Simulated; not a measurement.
# AgCrSe2, a composed functional: a self-consistent calculation at fixed positions

Program: an electronic-structure code (development build), plane waves with its own PAW datasets. The cell matches entry 9012117 of the Crystallography Open Database, at 1.047 times its volume per atom.

## Input

Lengths are in Å, energies in eV and positions fractional. Keys for the starting density, mixing and convergence are left out.

```yaml
crystal:
  lattice:
    - [1.868927, 3.237074, 0.0]
    - [-1.868927, 3.237074, 0.0]
    - [-1.868927, 1.079021, 7.179394]
  atoms:
    - { symbol: Ag, position: [0.1529, 0.6942, 0.4587] }
    - { symbol: Cr, position: [0.0, 0.0, 0.0] }
    - { symbol: Se, position: [0.2694, 0.4612, 0.8082] }
    - { symbol: Se, position: [0.7335, 0.533, 0.2005] }
kpoints:
  mp_grid: { grid: [3, 4, 2], shift: [0, 0, 0] }
magnetization:
  spin_polarized: false
scf:
  occupations: { method: fermi_dirac }
hamiltonian:
  pseudopotentials: { kind: paw }
  xc:
    exchange: hjs_pbesol
    correlation: pbesol
    exx: { coeff: 0.303, omega: 0.209 }
basis:
  ecutwfc: 420
```

## Result

The hybrid ran on the mesh above. Its free energy and density were then corrected to a 6×6×3 mesh, by adding the change that a PBEsol run showed between the two meshes.

- Free energy: -21788.5575 eV per cell, -5447.1394 eV per atom (its zero depends on the PAW datasets)
- Valence electrons: 65
- k-points at the start of the run: 14
- Spin: not polarised

Electrons near each atom are the smooth valence density's integral over a sphere (radii in Å: Ag 1.40, Cr 1.40, Se 1.40). The spheres may overlap, only waves up to 11 Å⁻¹ are summed, and the values aren't ionic charges.

| Atom | Electrons |
|---|---|
| Ag 1 | 17.95 |
| Cr 2 | 13.15 |
| Se 3 | 15.13 |
| Se 4 | 15.11 |

Long-wave Fourier components of the smooth valence density, as its integral over the cell times exp(-iG·r), in electrons:

| h k l | d, Å | Re | Im |
|---|---|---|---|
| 0 0 1 | 7.179 | 5.73 | -4.74 |
| 0 0 2 | 3.590 | 3.80 | 8.04 |
| 1 1 0 | 3.201 | 14.7 | 10.8 |
| 0 1 1 | 3.201 | 14.7 | -10.8 |
| 1 0 0 | 3.201 | 14.7 | -10.8 |
| 0 1 0 | 3.100 | -16.6 | 11.8 |
| 1 0 -1 | 3.100 | -16.7 | 11.8 |
| 1 1 1 | 3.100 | -16.6 | -11.8 |
| 1 1 -1 | 2.774 | 18.2 | -7.04 |
| 0 1 2 | 2.774 | 18.2 | 7.03 |
| 1 0 1 | 2.774 | 18.2 | 7.03 |
| 0 1 -1 | 2.588 | -1.08 | -11.7 |
| 1 0 -2 | 2.588 | -1.09 | -11.7 |
| 1 1 2 | 2.588 | -1.00 | 11.7 |

This state isn't known to be the ground state.
